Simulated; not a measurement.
# W3Al6, PBE: a self-consistent calculation at fixed positions

Program: an electronic-structure code (development build), plane waves with its own PAW datasets. The cell matches entry 1528542 of the Crystallography Open Database, at 0.987 times its volume per atom.

## Input

Lengths are in Å, energies in eV and positions fractional. Keys for the starting density, mixing and convergence are left out.

```yaml
crystal:
  lattice:
    - [4.721228, 0.0, 0.0]
    - [-2.360614, 4.088707, 0.0]
    - [0.0, 0.0, 6.576486]
  atoms:
    - { symbol: W, position: [0.5, 0.5, 0.1667] }
    - { symbol: W, position: [0.0, 0.5, 0.83337] }
    - { symbol: W, position: [0.5, 0.0, 0.50003] }
    - { symbol: Al, position: [0.8382, 0.1618, 0.1667] }
    - { symbol: Al, position: [0.6764, 0.8382, 0.83337] }
    - { symbol: Al, position: [0.8382, 0.6764, 0.50003] }
    - { symbol: Al, position: [0.1618, 0.8382, 0.1667] }
    - { symbol: Al, position: [0.3236, 0.1618, 0.83337] }
    - { symbol: Al, position: [0.1618, 0.3236, 0.50003] }
kpoints:
  mp_grid: { grid: [5, 5, 3], shift: [0.0, 0.0, 0.5] }
magnetization:
  spin_polarized: false
scf:
  occupations: { method: methfessel_paxton, width: 0.0132 }
  lower_state_search: "off"
hamiltonian:
  pseudopotentials: { kind: paw }
  xc: pbe
basis:
  ecutwfc: 420
```

## Result

- Free energy: -34378.9113 eV per cell, -3819.8790 eV per atom (its zero depends on the PAW datasets)
- Energy extrapolated to zero smearing: -34378.9111 eV per cell
- Valence electrons: 60
- k-points at the start of the run: 10
- Spin: not polarised

Electrons near each atom are the smooth valence density's integral over a sphere (radii in Å: W 1.40, Al 1.40). The spheres may overlap, only waves up to 11 Å⁻¹ are summed, and the values aren't ionic charges.

| Atom | Electrons |
|---|---|
| W 1 | 12.63 |
| W 2 | 12.63 |
| W 3 | 12.64 |
| Al 4 | 2.72 |
| Al 5 | 2.72 |
| Al 6 | 2.72 |
| Al 7 | 2.72 |
| Al 8 | 2.72 |
| Al 9 | 2.72 |

Long-wave Fourier components of the smooth valence density, as its integral over the cell times exp(-iG·r), in electrons:

| h k l | d, Å | Re | Im |
|---|---|---|---|
| 0 1 0 | 4.089 | -8.21 | 0.00 |
| 1 0 0 | 4.089 | -8.21 | 0.00 |
| 1 -1 0 | 4.089 | -8.21 | 0.00 |
| 0 1 1 | 3.472 | -15.4 | 0.00 |
| 0 1 -1 | 3.472 | -15.4 | 0.00 |
| 1 0 1 | 3.472 | 7.69 | 13.3 |
| 1 0 -1 | 3.472 | 7.69 | -13.3 |
| 1 -1 1 | 3.472 | 7.69 | -13.3 |
| 1 -1 -1 | 3.472 | 7.69 | 13.3 |
| 0 1 2 | 2.562 | 11.5 | 0.00 |
| 0 1 -2 | 2.562 | 11.5 | 0.00 |
| 1 0 2 | 2.562 | -5.75 | 9.96 |
| 1 0 -2 | 2.562 | -5.75 | -9.96 |
| 1 -1 2 | 2.562 | -5.76 | -9.96 |

This state isn't known to be the ground state.
